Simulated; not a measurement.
# MnV, r2SCAN +U with spin-orbit coupling: a self-consistent calculation at fixed positions

Program: an electronic-structure code (development build), plane waves with its own PAW datasets. The cell matches entry 1522977 of the Crystallography Open Database, at 1.032 times its volume per atom.

## Input

Lengths are in Å, energies in eV and positions fractional. Keys for the starting density, mixing and convergence are left out.

```yaml
crystal:
  lattice:
    - [2.930336, 0.0, 0.0]
    - [0.0, 2.930336, 0.0]
    - [0.0, 0.0, 2.930336]
  atoms:
    - { symbol: Mn, position: [0.0, 0.0, 0.0], spin: 4.5, spin_axis: [0.0, 0.0, 1.0] }
    - { symbol: V, position: [0.5, 0.5, 0.5], spin: 2, spin_axis: [0.0, 0.0, 1.0] }
kpoints:
  mp_grid: { grid: [6, 6, 6], shift: [0.0, 0.0, 0.0] }
magnetization:
  noncollinear: true
  spin_orbit: true
scf:
  occupations: { method: fermi_dirac, width: 0.0168 }
hamiltonian:
  pseudopotentials: { kind: paw_fr }
  xc: r2scan
  hubbard:
    projectors: all-electron-ortho-atomic
    sites: [{ species: Mn, l: d, u_eff: 6.79 }]
basis:
  ecutwfc: 500
```

## Result

- Free energy: -6815.7885 eV per cell, -3407.8942 eV per atom (its zero depends on the PAW datasets)
- Energy extrapolated to zero smearing: -6815.7873 eV per cell
- Valence electrons: 28
- k-points at the start of the run: 40
- Spin: spinor wavefunctions
- Total spin moment of the cell: about (0.0, 0.0, 1.0) μB

Electrons near each atom are the smooth valence density's integral over a sphere (radii in Å: Mn 1.40, V 1.40). The spheres may overlap, only waves up to 11 Å⁻¹ are summed, and the values aren't ionic charges. The spin moments are the program's own, under a smooth weight round each atom that overlaps its neighbours', so an atom can show some of a neighbour's spin and they needn't add up to the total.

| Atom | Electrons | Spin moment (x, y, z), μB |
|---|---|---|
| Mn 1 | 14.79 | 0.00, 0.00, 3.56 |
| V 2 | 12.67 | 0.00, 0.00, -2.26 |

Eigenvalues of the Hubbard occupation matrices (spin and orbital together):

- Mn 1 3d: 0.10 0.10 0.14 0.14 0.15 0.97 0.97 0.97 0.97 0.97

Long-wave Fourier components of the smooth valence density, as its integral over the cell times exp(-iG·r), in electrons:

| h k l | d, Å | Re | Im |
|---|---|---|---|
| 0 0 1 | 2.930 | 1.94 | 0.00 |
| 0 1 0 | 2.930 | 1.94 | 0.00 |
| 1 0 0 | 2.930 | 1.94 | 0.00 |
| 0 1 1 | 2.072 | 13.7 | 0.00 |
| 0 1 -1 | 2.072 | 13.7 | 0.00 |
| 1 0 1 | 2.072 | 13.7 | 0.00 |
| 1 0 -1 | 2.072 | 13.7 | 0.00 |
| 1 1 0 | 2.072 | 13.7 | 0.00 |
| 1 -1 0 | 2.072 | 13.7 | 0.00 |
| 1 1 1 | 1.692 | 1.55 | 0.00 |
| 1 1 -1 | 1.692 | 1.55 | 0.00 |
| 1 -1 1 | 1.692 | 1.55 | 0.00 |
| 1 -1 -1 | 1.692 | 1.55 | 0.00 |
| 0 0 2 | 1.465 | 8.63 | 0.00 |

This state isn't known to be the ground state.
